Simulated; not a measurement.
# Ta4O10, a composed functional: a self-consistent calculation at fixed positions

Program: an electronic-structure code (development build), plane waves with its own PAW datasets. The cell is strained, with displaced atoms. It was generated, and needn't be a real material.

## Input

Lengths are in Å, energies in eV and positions fractional. Keys for the starting density, mixing and convergence are left out.

```yaml
crystal:
  lattice:
    - [6.32936006, 2.58804269, -0.08042281]
    - [6.21222995, -2.27950621, -0.03967441]
    - [1.38631101, 0.07784211, -5.37309347]
  atoms:
    - { symbol: Ta, position: [0.37854722, 0.90734864, 0.73185087] }
    - { symbol: Ta, position: [0.09484479, 0.60361953, 0.76239816] }
    - { symbol: Ta, position: [0.61081282, 0.09602555, 0.26303891] }
    - { symbol: Ta, position: [0.89193401, 0.37767013, 0.24319458] }
    - { symbol: O, position: [0.11923157, 0.89575156, 0.74837765] }
    - { symbol: O, position: [0.90582237, 0.10438978, 0.25512435] }
    - { symbol: O, position: [0.45031026, 0.33858561, 0.0192538] }
    - { symbol: O, position: [0.65946685, 0.55729395, 0.51787563] }
    - { symbol: O, position: [0.58144288, 0.6510218, 0.97205255] }
    - { symbol: O, position: [0.32017958, 0.43987584, 0.53707384] }
    - { symbol: O, position: [0.69552175, 0.89354818, 0.66768944] }
    - { symbol: O, position: [0.14176098, 0.25465684, 0.85187129] }
    - { symbol: O, position: [0.26699846, 0.11559395, 0.3482748] }
    - { symbol: O, position: [0.85659064, 0.73635071, 0.15255719] }
kpoints:
  mp_grid: { grid: [4, 4, 4], shift: [0.0, 0.0, 0.0] }
magnetization:
  spin_polarized: false
scf:
  occupations: { method: tetrahedron }
  lower_state_search: "off"
hamiltonian:
  pseudopotentials: { kind: paw }
  xc: { exchange: { pbe: 0.41, b88: 0.59 }, correlation: pbesol }
basis:
  ecutwfc: 420
```

## Result

- Free energy: -45574.8973 eV per cell, -3255.3498 eV per atom (its zero depends on the PAW datasets)
- Valence electrons: 112
- k-points at the start of the run: 36
- Spin: not polarised

Electrons near each atom are the smooth valence density's integral over a sphere (radii in Å: Ta 1.40, O 0.95). The spheres may overlap, only waves up to 11 Å⁻¹ are summed, and the values aren't ionic charges.

| Atom | Electrons |
|---|---|
| Ta 1 | 13.14 |
| Ta 2 | 12.91 |
| Ta 3 | 12.64 |
| Ta 4 | 12.60 |
| O 5 | 5.84 |
| O 6 | 5.92 |
| O 7 | 5.94 |
| O 8 | 5.89 |
| O 9 | 5.90 |
| O 10 | 6.21 |
| O 11 | 5.82 |
| O 12 | 5.99 |
| O 13 | 5.82 |
| O 14 | 5.92 |

Long-wave Fourier components of the smooth valence density, as its integral over the cell times exp(-iG·r), in electrons:

| h k l | d, Å | Re | Im |
|---|---|---|---|
| 1 1 0 | 6.053 | -13.1 | -2.78 |
| 0 0 1 | 5.359 | -0.35 | 2.47 |
| 1 1 1 | 4.653 | 0.44 | -0.66 |
| 1 0 0 | 4.581 | -1.24 | -0.02 |
| 0 1 0 | 4.447 | 1.53 | -1.36 |
| 1 0 1 | 3.694 | 26.2 | -0.22 |
| 1 1 -1 | 3.579 | -0.78 | 2.30 |
| 0 1 1 | 3.566 | -25.5 | -1.46 |
| 1 0 -1 | 3.303 | -20.0 | 3.20 |
| 0 1 -1 | 3.295 | 18.7 | 1.72 |
| 2 1 0 | 3.173 | 3.07 | -1.16 |
| 1 2 0 | 3.042 | 0.37 | -2.36 |
| 2 1 1 | 3.029 | -21.3 | -1.78 |
| 2 2 0 | 3.026 | -25.6 | -3.91 |

This state isn't known to be the ground state.
